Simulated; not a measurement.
# LuB2Co3, a composed functional: a self-consistent calculation at fixed positions

Program: an electronic-structure code (development build), plane waves with its own PAW datasets. The cell is a known structure type with other elements put in, then strained and with its atoms displaced. It was generated, and needn't be a real material.

## Input

Lengths are in Å, energies in eV and positions fractional. Keys for the starting density, mixing and convergence are left out.

```yaml
crystal:
  lattice:
    - [2.578536, 4.435453, -0.011489]
    - [-2.561904, 4.42585, -0.007762]
    - [-0.002255, -0.006723, 3.098027]
  atoms:
    - { symbol: Lu, position: [0.939858, 0.071232, 0.925923] }
    - { symbol: B, position: [0.314609, 0.346336, 0.012481] }
    - { symbol: B, position: [0.680046, 0.688595, 0.959749] }
    - { symbol: Co, position: [0.489168, 0.51613, 0.378233] }
    - { symbol: Co, position: [0.499554, 0.023942, 0.453733] }
    - { symbol: Co, position: [0.063634, 0.482118, 0.514854] }
kpoints:
  mp_grid: { grid: [2, 2, 4], shift: [0, 0, 0] }
magnetization:
  spin_polarized: false
scf:
  occupations: { method: fermi_dirac }
hamiltonian:
  pseudopotentials: { kind: paw }
  xc:
    exchange: pbe
    correlation: pbe
    exx: { coeff: 0.269, omega: 0.161 }
basis:
  ecutwfc: 420
```

## Result

The hybrid ran on the mesh above. Its free energy and density were then corrected to a 4×4×6 mesh, by adding the change that a PBE run showed between the two meshes.

- Free energy: -30415.3838 eV per cell, -5069.2306 eV per atom (its zero depends on the PAW datasets)
- Valence electrons: 82
- k-points at the start of the run: 12
- Spin: not polarised

Electrons near each atom are the smooth valence density's integral over a sphere (radii in Å: Lu 1.40, B 1.15, Co 1.39). The spheres may overlap, only waves up to 11 Å⁻¹ are summed, and the values aren't ionic charges.

| Atom | Electrons |
|---|---|
| Lu 1 | 22.91 |
| B 2 | 3.31 |
| B 3 | 2.70 |
| Co 4 | 17.23 |
| Co 5 | 17.28 |
| Co 6 | 17.45 |

Long-wave Fourier components of the smooth valence density, as its integral over the cell times exp(-iG·r), in electrons:

| h k l | d, Å | Re | Im |
|---|---|---|---|
| 1 0 0 | 4.454 | 1.51 | 0.75 |
| 0 1 0 | 4.439 | 1.81 | -11.1 |
| 1 1 0 | 4.431 | 3.94 | 4.69 |
| 0 0 1 | 3.098 | -15.9 | -3.38 |
| 1 -1 0 | 2.570 | 2.28 | 17.6 |
| 2 1 0 | 2.565 | 7.58 | 9.93 |
| 1 2 0 | 2.557 | 4.22 | -5.11 |
| 1 0 -1 | 2.547 | 23.7 | -8.63 |
| 1 1 -1 | 2.544 | 25.6 | -6.41 |
| 0 1 -1 | 2.542 | 17.1 | -13.6 |
| 0 1 1 | 2.539 | 23.3 | 6.04 |
| 1 0 1 | 2.539 | 17.7 | 28.8 |
| 1 1 1 | 2.534 | 26.8 | -4.38 |
| 2 0 0 | 2.227 | 37.2 | 3.41 |

This state isn't known to be the ground state.
